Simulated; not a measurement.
# K4Al4Si4O16, r2SCAN: a self-consistent calculation at fixed positions

Program: an electronic-structure code (development build), plane waves with its own PAW datasets. The cell is a slab in vacuum. It was generated, and needn't be a real material.

## Input

Lengths are in Å, energies in eV and positions fractional. Keys for the starting density, mixing and convergence are left out.

```yaml
crystal:
  lattice:
    - [10.315727, 0.0, 0.0]
    - [3.997135, -8.196808, 0.0]
    - [0.0, 0.0, 21.89627334]
  atoms:
    - { symbol: K, position: [0.308949, 0.348594, 0.48118133] }
    - { symbol: K, position: [0.365663, 0.819903, 0.59134491] }
    - { symbol: K, position: [0.771164, 0.102926, 0.41156841] }
    - { symbol: K, position: [0.853769, 0.56504, 0.5239805] }
    - { symbol: Al, position: [0.137543, 0.772644, 0.4876769] }
    - { symbol: Al, position: [0.211519, 0.234091, 0.61180609] }
    - { symbol: Al, position: [0.610117, 0.870923, 0.42921259] }
    - { symbol: Al, position: [0.654069, 0.338406, 0.55574512] }
    - { symbol: Si, position: [0.49825, 0.568718, 0.45500402] }
    - { symbol: Si, position: [0.57739, 0.036073, 0.55872935] }
    - { symbol: Si, position: [0.948776, 0.70109, 0.38819391] }
    - { symbol: Si, position: [0.019494, 0.159577, 0.50288939] }
    - { symbol: O, position: [0.017209, 0.482728, 0.41116894] }
    - { symbol: O, position: [0.11222, 0.929825, 0.53422498] }
    - { symbol: O, position: [0.046943, 0.788058, 0.42772639] }
    - { symbol: O, position: [0.101608, 0.260443, 0.54000434] }
    - { symbol: O, position: [0.026403, 0.19878, 0.44256835] }
    - { symbol: O, position: [0.112273, 0.637614, 0.5514691] }
    - { symbol: O, position: [0.579912, 0.999105, 0.48641703] }
    - { symbol: O, position: [0.657933, 0.482997, 0.60626488] }
    - { symbol: O, position: [0.574052, 0.722843, 0.4650399] }
    - { symbol: O, position: [0.641122, 0.153155, 0.58702103] }
    - { symbol: O, position: [0.565765, 0.374543, 0.49190742] }
    - { symbol: O, position: [0.630757, 0.894991, 0.61104674] }
    - { symbol: O, position: [0.323441, 0.686772, 0.46475211] }
    - { symbol: O, position: [0.386117, 0.139335, 0.59033854] }
    - { symbol: O, position: [0.781459, 0.774407, 0.41606662] }
    - { symbol: O, position: [0.858017, 0.212589, 0.52426474] }
kpoints:
  mp_grid: { grid: [2, 3, 1], shift: [0.0, 0.0, 0.0] }
magnetization:
  spin_polarized: false
scf:
  occupations: { method: fermi_dirac }
  lower_state_search: "off"
hamiltonian:
  pseudopotentials: { kind: paw }
  xc: r2scan
efield:
  axis: 3
  dipole_correction: true
basis:
  ecutwfc: 500
```

## Result

- Free energy: -19990.9720 eV per cell, -713.9633 eV per atom (its zero depends on the PAW datasets)
- Energy extrapolated to zero smearing: -19990.6433 eV per cell
- Valence electrons: 160
- k-points at the start of the run: 4
- Spin: not polarised

Electrons near each atom are the smooth valence density's integral over a sphere (radii in Å: K 1.40, Al 1.40, Si 1.40, O 0.95). The spheres may overlap, only waves up to 11 Å⁻¹ are summed, and the values aren't ionic charges.

| Atom | Electrons |
|---|---|
| K 1 | 7.82 |
| K 2 | 7.80 |
| K 3 | 7.80 |
| K 4 | 7.81 |
| Al 5 | 4.80 |
| Al 6 | 2.72 |
| Al 7 | 4.58 |
| Al 8 | 4.14 |
| Si 9 | 4.47 |
| Si 10 | 6.50 |
| Si 11 | 4.59 |
| Si 12 | 7.54 |
| O 13 | 5.47 |
| O 14 | 5.74 |
| O 15 | 5.89 |
| O 16 | 5.76 |
| O 17 | 5.94 |
| O 18 | 5.44 |
| O 19 | 5.96 |
| O 20 | 5.55 |
| O 21 | 5.72 |
| O 22 | 5.84 |
| O 23 | 5.85 |
| O 24 | 5.64 |
| O 25 | 5.83 |
| O 26 | 5.77 |
| O 27 | 5.92 |
| O 28 | 5.84 |

Long-wave Fourier components of the smooth valence density, as the integral over the cell of the density times exp(-iG·r), in electrons:

| h k l | d, Å | Re | Im |
|---|---|---|---|
| 0 0 1 | 21.896 | -145 | 5.03 |
| 0 0 2 | 10.948 | 105 | -7.07 |
| 1 0 0 | 9.272 | -0.61 | 11.1 |
| 1 0 1 | 8.538 | 3.40 | -23.3 |
| 1 0 -1 | 8.538 | -4.04 | 6.58 |
| 0 1 0 | 8.197 | 4.50 | 1.33 |
| 1 1 0 | 8.170 | -4.78 | 2.27 |
| 0 1 1 | 7.677 | 3.35 | 4.65 |
| 0 1 -1 | 7.677 | -9.25 | -4.77 |
| 1 1 1 | 7.655 | 10.4 | -2.49 |
| 1 1 -1 | 7.655 | -5.23 | -0.43 |
| 0 0 3 | 7.299 | -54.7 | 4.77 |
| 1 0 2 | 7.075 | -3.77 | 23.6 |
| 1 0 -2 | 7.075 | 8.87 | -20.8 |

This state isn't known to be the ground state.
